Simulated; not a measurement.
# O8Hg2Mo2, r2SCAN: a self-consistent calculation at fixed positions

Program: an electronic-structure code (development build), plane waves with its own PAW datasets. The cell is a crystal's, with a point defect. It was generated, and needn't be a real material.

## Input

Lengths are in Å, energies in eV and positions fractional. Keys for the starting density, mixing and convergence are left out.

```yaml
crystal:
  lattice:
    - [-0.002524, 6.008971, -0.035541]
    - [5.521448, -3.006837, 0.024051]
    - [1.906077, 0.027182, -4.712926]
  atoms:
    - { symbol: O, position: [0.182536, 0.195771, 0.972261] }
    - { symbol: O, position: [0.98137, 0.808585, 0.525348] }
    - { symbol: O, position: [0.81145, 0.794817, 0.0415] }
    - { symbol: O, position: [0.002869, 0.20278, 0.458244] }
    - { symbol: O, position: [0.478655, 0.22763, 0.530958] }
    - { symbol: O, position: [0.263564, 0.777069, 0.956856] }
    - { symbol: O, position: [0.51445, 0.772601, 0.473673] }
    - { symbol: O, position: [0.749975, 0.22455, 0.042406] }
    - { symbol: Hg, position: [0.191671, 0.992396, 0.751144] }
    - { symbol: Mo, position: [0.820232, 0.000122, 0.252898] }
    - { symbol: Mo, position: [0.502612, 0.504946, 0.992878] }
    - { symbol: Hg, position: [0.988863, 0.501188, 0.4914] }
kpoints:
  mp_grid: { grid: [4, 4, 4], shift: [0.5, 0.5, 0.5] }
magnetization:
  spin_polarized: false
scf:
  occupations: { method: fermi_dirac, width: 0.0484 }
  lower_state_search: "off"
hamiltonian:
  pseudopotentials: { kind: paw }
  xc: r2scan
basis:
  ecutwfc: 500
```

## Result

- Free energy: -42121.3021 eV per cell, -3510.1085 eV per atom (its zero depends on the PAW datasets)
- Energy extrapolated to zero smearing: -42121.2883 eV per cell
- Valence electrons: 116
- k-points at the start of the run: 32
- Spin: not polarised

Electrons near each atom are the smooth valence density's integral over a sphere (radii in Å: O 0.95, Hg 1.40, Mo 1.40). The spheres may overlap, only waves up to 11 Å⁻¹ are summed, and the values aren't ionic charges.

| Atom | Electrons |
|---|---|
| O 1 | 5.78 |
| O 2 | 5.82 |
| O 3 | 5.81 |
| O 4 | 5.81 |
| O 5 | 5.81 |
| O 6 | 5.86 |
| O 7 | 5.71 |
| O 8 | 5.76 |
| Hg 9 | 20.49 |
| Mo 10 | 14.30 |
| Mo 11 | 12.20 |
| Hg 12 | 18.71 |

Long-wave Fourier components of the smooth valence density, as its integral over the cell times exp(-iG·r), in electrons:

| h k l | d, Å | Re | Im |
|---|---|---|---|
| 1 -1 0 | 5.194 | 7.91 | -6.39 |
| 1 0 0 | 5.170 | 20.1 | -3.93 |
| 0 1 0 | 5.120 | 10.0 | 1.22 |
| 0 0 1 | 4.715 | -6.11 | 4.36 |
| 0 1 1 | 4.379 | 3.98 | 5.90 |
| 1 0 1 | 3.891 | 6.24 | -2.31 |
| 1 -1 -1 | 3.852 | -5.57 | -0.27 |
| 1 -1 1 | 3.216 | 40.9 | 2.37 |
| 1 0 -1 | 3.183 | -41.2 | -0.76 |
| 2 -1 0 | 3.004 | -27.4 | -3.25 |
| 1 1 1 | 2.992 | 37.9 | 2.24 |
| 1 -2 -1 | 2.983 | -38.5 | -0.69 |
| 1 -2 0 | 2.974 | 12.8 | -4.90 |
| 1 1 0 | 2.961 | 5.22 | -6.24 |

This state isn't known to be the ground state.
